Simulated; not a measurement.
# BaTiO3, a composed functional: a self-consistent calculation at fixed positions

Program: an electronic-structure code (development build), plane waves with its own PAW datasets. The cell matches entry 9014273 of the Crystallography Open Database, at 0.995 times its volume per atom.

## Input

Lengths are in Å, energies in eV and positions fractional. Keys for the starting density, mixing and convergence are left out.

```yaml
crystal:
  lattice:
    - [3.97943437, 0.0, 0.0]
    - [0.0, 3.97943437, 0.0]
    - [0.0, 0.0, 4.01936848]
  atoms:
    - { symbol: Ba, position: [0.0, 0.0, 0.0] }
    - { symbol: Ti, position: [0.5, 0.5, 0.265], spin: 1.0 }
    - { symbol: O, position: [0.5, 0.5, 0.977] }
    - { symbol: O, position: [0.5, 0.0, 0.236] }
    - { symbol: O, position: [0.0, 0.5, 0.236] }
kpoints:
  mp_grid: { grid: [3, 3, 3], shift: [0, 0, 0] }
magnetization:
  spin_polarized: true
scf:
  occupations: { method: fermi_dirac, width: 0.0913 }
hamiltonian:
  pseudopotentials: { kind: paw }
  xc: { preset: r2scan0, exx: 0.103 }
basis:
  ecutwfc: 500
```

## Result

The hybrid ran on the mesh above. Its free energy and density were then corrected to a 5×5×5 mesh, by adding the change that an r2SCAN run showed between the two meshes.

- Free energy: -10164.8043 eV per cell, -2032.9609 eV per atom (its zero depends on the PAW datasets)
- Valence electrons: 40
- k-points at the start of the run: 6
- Spin: collinear, with every site's spin moment under 0.01 μB

Electrons near each atom are the smooth valence density's integral over a sphere (radii in Å: Ba 1.40, Ti 1.40, O 0.95). The spheres may overlap, only waves up to 11 Å⁻¹ are summed, and the values aren't ionic charges.

| Atom | Electrons |
|---|---|
| Ba 1 | 7.97 |
| Ti 2 | 15.48 |
| O 3 | 7.39 |
| O 4 | 5.94 |
| O 5 | 5.94 |

Long-wave Fourier components of the smooth valence density, as its integral over the cell times exp(-iG·r), in electrons:

| h k l | d, Å | Re | Im |
|---|---|---|---|
| 0 0 1 | 4.019 | 10.5 | -18.5 |
| 0 1 0 | 3.979 | -8.49 | 0.00 |
| 1 0 0 | 3.979 | -8.49 | 0.00 |
| 0 1 1 | 2.828 | -0.40 | 6.48 |
| 0 1 -1 | 2.828 | -0.40 | -6.48 |
| 1 0 1 | 2.828 | -0.40 | 6.48 |
| 1 0 -1 | 2.828 | -0.40 | -6.48 |
| 1 1 0 | 2.814 | 5.58 | 0.00 |
| 1 -1 0 | 2.814 | 5.58 | 0.00 |
| 1 1 1 | 2.305 | 4.16 | 2.08 |
| 1 1 -1 | 2.305 | 4.16 | -2.08 |
| 1 -1 1 | 2.305 | 4.16 | 2.08 |
| 1 -1 -1 | 2.305 | 4.16 | -2.08 |
| 0 0 2 | 2.010 | -6.89 | 0.94 |

This state isn't known to be the ground state. A hybrid can settle in a wrong state on a partly filled d or f shell, so these values are doubtful.
